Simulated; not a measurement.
# Si2Mo2PrC, PBE: a self-consistent calculation at fixed positions

Program: an electronic-structure code (development build), plane waves with its own PAW datasets. The cell matches entry 8102954 of the Crystallography Open Database, at 1.025 times its volume per atom.

## Input

Lengths are in Å, energies in eV and positions fractional. Keys for the starting density, mixing and convergence are left out.

```yaml
crystal:
  lattice:
    - [4.249227, 0.0, 0.0]
    - [0.0, 4.249227, 0.0]
    - [0.0, 0.0, 5.454648]
  atoms:
    - { symbol: Si, position: [0.5, 0.5, 0.2788] }
    - { symbol: Si, position: [0.5, 0.5, 0.7212] }
    - { symbol: Mo, position: [0.0, 0.5, 0.0] }
    - { symbol: Mo, position: [0.5, 0.0, 0.0] }
    - { symbol: Pr, position: [0.0, 0.0, 0.5] }
    - { symbol: C, position: [0.0, 0.0, 0.0] }
kpoints:
  mp_grid: { grid: [4, 4, 4], shift: [0.0, 0.0, 0.5] }
magnetization:
  spin_polarized: false
scf:
  occupations: { method: fermi_dirac }
  lower_state_search: "off"
hamiltonian:
  pseudopotentials: { kind: paw }
  xc: pbe
basis:
  ecutwfc: 420
```

## Result

- Free energy: -18371.8049 eV per cell, -3061.9675 eV per atom (its zero depends on the PAW datasets)
- Energy extrapolated to zero smearing: -18371.6011 eV per cell
- Valence electrons: 53
- k-points at the start of the run: 12
- Spin: not polarised

Electrons near each atom are the smooth valence density's integral over a sphere (radii in Å: Si 1.40, Mo 1.40, Pr 1.40, C 1.06). The spheres may overlap, only waves up to 11 Å⁻¹ are summed, and the values aren't ionic charges.

| Atom | Electrons |
|---|---|
| Si 1 | 3.59 |
| Si 2 | 3.59 |
| Mo 3 | 12.91 |
| Mo 4 | 12.91 |
| Pr 5 | 10.41 |
| C 6 | 3.92 |

Long-wave Fourier components of the smooth valence density, as its integral over the cell times exp(-iG·r), in electrons:

| h k l | d, Å | Re | Im |
|---|---|---|---|
| 0 0 1 | 5.455 | 15.7 | 0.00 |
| 0 1 0 | 4.249 | 6.99 | 0.00 |
| 1 0 0 | 4.249 | 6.99 | 0.00 |
| 0 1 1 | 3.352 | -3.35 | 0.00 |
| 0 1 -1 | 3.352 | -3.35 | 0.00 |
| 1 0 1 | 3.352 | -3.35 | 0.00 |
| 1 0 -1 | 3.352 | -3.35 | 0.00 |
| 1 1 0 | 3.005 | -5.37 | 0.00 |
| 1 -1 0 | 3.005 | -5.37 | 0.00 |
| 0 0 2 | 2.727 | 19.2 | 0.00 |
| 1 1 1 | 2.632 | -15.9 | 0.00 |
| 1 1 -1 | 2.632 | -15.9 | 0.00 |
| 1 -1 1 | 2.632 | -15.9 | 0.00 |
| 1 -1 -1 | 2.632 | -15.9 | 0.00 |

This state isn't known to be the ground state.
